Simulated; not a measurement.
# Br, r2SCAN: a self-consistent calculation at fixed positions

Program: an electronic-structure code (development build), plane waves with its own PAW datasets. The system is an isolated atom, molecule or cluster in a periodic box.

## Input

Lengths are in Å, energies in eV and positions fractional. Keys for the starting density, mixing and convergence are left out.

```yaml
crystal:
  lattice:
    - [8.548901, 0.0, 0.0]
    - [0.0, 8.548901, 0.0]
    - [0.0, 0.0, 8.548901]
  atoms:
    - { symbol: Br, position: [0.5, 0.5, 0.5], spin: 2.0 }
kpoints:
  mp_grid: { grid: [1, 1, 1], shift: [0.0, 0.0, 0.0] }
magnetization:
  spin_polarized: true
scf:
  occupations: { method: fermi_dirac, width: 0.0257 }
hamiltonian:
  pseudopotentials: { kind: paw }
  xc: r2scan
basis:
  ecutwfc: 500
total_charge: 1
```

## Result

- Free energy: -2782.3848 eV per cell, -2782.3848 eV per atom (its zero depends on the PAW datasets)
- Energy extrapolated to zero smearing: -2782.3848 eV per cell
- Valence electrons: 6
- k-points at the start of the run: 1 (the crystal's symmetry wasn't imposed)
- Spin: collinear
- Total spin moment of the cell: about 2.0 μB

Electrons near each atom are the smooth valence density's integral over a sphere (radii in Å: Br 1.40). The spheres may overlap, only waves up to 11 Å⁻¹ are summed, and the values aren't ionic charges. The spin moments are the program's own, from other spheres that don't overlap.

| Atom | Electrons | Spin moment, μB |
|---|---|---|
| Br 1 | 5.21 | 2.00 |

Long-wave Fourier components of the smooth valence density, as its integral over the cell times exp(-iG·r), in electrons:

| h k l | d, Å | Re | Im |
|---|---|---|---|
| 0 0 1 | 8.549 | -5.43 | 0.00 |
| 0 1 0 | 8.549 | -5.42 | 0.00 |
| 1 0 0 | 8.549 | -5.43 | 0.00 |
| 0 1 1 | 6.045 | 4.98 | 0.00 |
| 0 1 -1 | 6.045 | 4.84 | 0.00 |
| 1 0 1 | 6.045 | 4.86 | 0.00 |
| 1 0 -1 | 6.045 | 4.98 | 0.00 |
| 1 1 0 | 6.045 | 4.98 | 0.00 |
| 1 -1 0 | 6.045 | 4.84 | 0.00 |
| 1 1 1 | 4.936 | -4.52 | 0.00 |
| 1 1 -1 | 4.936 | -4.50 | 0.00 |
| 1 -1 1 | 4.936 | -4.25 | 0.00 |
| 1 -1 -1 | 4.936 | -4.50 | 0.00 |
| 0 0 2 | 4.274 | 4.04 | 0.00 |

This state isn't known to be the ground state.
